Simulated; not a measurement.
# Se8In3, BLYP: a self-consistent calculation at fixed positions

Program: an electronic-structure code (development build), plane waves with its own PAW datasets. The system is an isolated atom, molecule or cluster in a periodic box.

## Input

Lengths are in Å, energies in eV and positions fractional. Keys for the starting density, mixing and convergence are left out.

```yaml
crystal:
  lattice:
    - [14.025088, 0.0, 0.0]
    - [0.0, 14.025088, 0.0]
    - [0.0, 0.0, 14.025088]
  atoms:
    - { symbol: Se, position: [0.319115654, 0.59578183, 0.382261639] }
    - { symbol: Se, position: [0.40421817, 0.319115654, 0.382261639] }
    - { symbol: Se, position: [0.319115654, 0.40421817, 0.617738361] }
    - { symbol: Se, position: [0.680884346, 0.40421817, 0.382261639] }
    - { symbol: Se, position: [0.59578183, 0.680884346, 0.382261639] }
    - { symbol: In, position: [0.5, 0.5, 0.264523277] }
    - { symbol: In, position: [0.5, 0.5, 0.5] }
    - { symbol: Se, position: [0.59578183, 0.319115654, 0.617738361] }
    - { symbol: Se, position: [0.40421817, 0.680884346, 0.617738361] }
    - { symbol: Se, position: [0.680884346, 0.59578183, 0.617738361] }
    - { symbol: In, position: [0.5, 0.5, 0.735476723] }
kpoints:
  mp_grid: { grid: [1, 1, 1], shift: [0.0, 0.0, 0.0] }
magnetization:
  spin_polarized: false
scf:
  occupations: { method: fermi_dirac, width: 0.0159 }
  lower_state_search: "off"
hamiltonian:
  pseudopotentials: { kind: paw }
  xc: blyp
basis:
  ecutwfc: 420
```

## Result

- Free energy: -60672.4111 eV per cell, -5515.6737 eV per atom (its zero depends on the PAW datasets)
- Energy extrapolated to zero smearing: -60672.3733 eV per cell
- Valence electrons: 167
- k-points at the start of the run: 1
- Spin: not polarised

Electrons near each atom are the smooth valence density's integral over a sphere (radii in Å: Se 1.40, In 1.40). The spheres may overlap, only waves up to 11 Å⁻¹ are summed, and the values aren't ionic charges.

| Atom | Electrons |
|---|---|
| Se 1 | 14.53 |
| Se 2 | 14.53 |
| Se 3 | 14.53 |
| Se 4 | 14.53 |
| Se 5 | 14.53 |
| In 6 | 11.19 |
| In 7 | 11.11 |
| Se 8 | 14.53 |
| Se 9 | 14.53 |
| Se 10 | 14.53 |
| In 11 | 11.19 |

Long-wave Fourier components of the smooth valence density, as its integral over the cell times exp(-iG·r), in electrons:

| h k l | d, Å | Re | Im |
|---|---|---|---|
| 0 0 1 | 14.025 | -108 | 0.00 |
| 0 1 0 | 14.025 | -115 | 0.00 |
| 1 0 0 | 14.025 | -115 | 0.00 |
| 0 1 1 | 9.917 | 70.9 | 0.00 |
| 0 1 -1 | 9.917 | 70.9 | 0.00 |
| 1 0 1 | 9.917 | 70.9 | 0.00 |
| 1 0 -1 | 9.917 | 70.9 | 0.00 |
| 1 1 0 | 9.917 | 78.7 | 0.00 |
| 1 -1 0 | 9.917 | 78.7 | 0.00 |
| 1 1 1 | 8.097 | -44.7 | 0.00 |
| 1 1 -1 | 8.097 | -44.7 | 0.00 |
| 1 -1 1 | 8.097 | -44.7 | 0.00 |
| 1 -1 -1 | 8.097 | -44.7 | 0.00 |
| 0 0 2 | 7.013 | -0.21 | 0.00 |

This state isn't known to be the ground state.
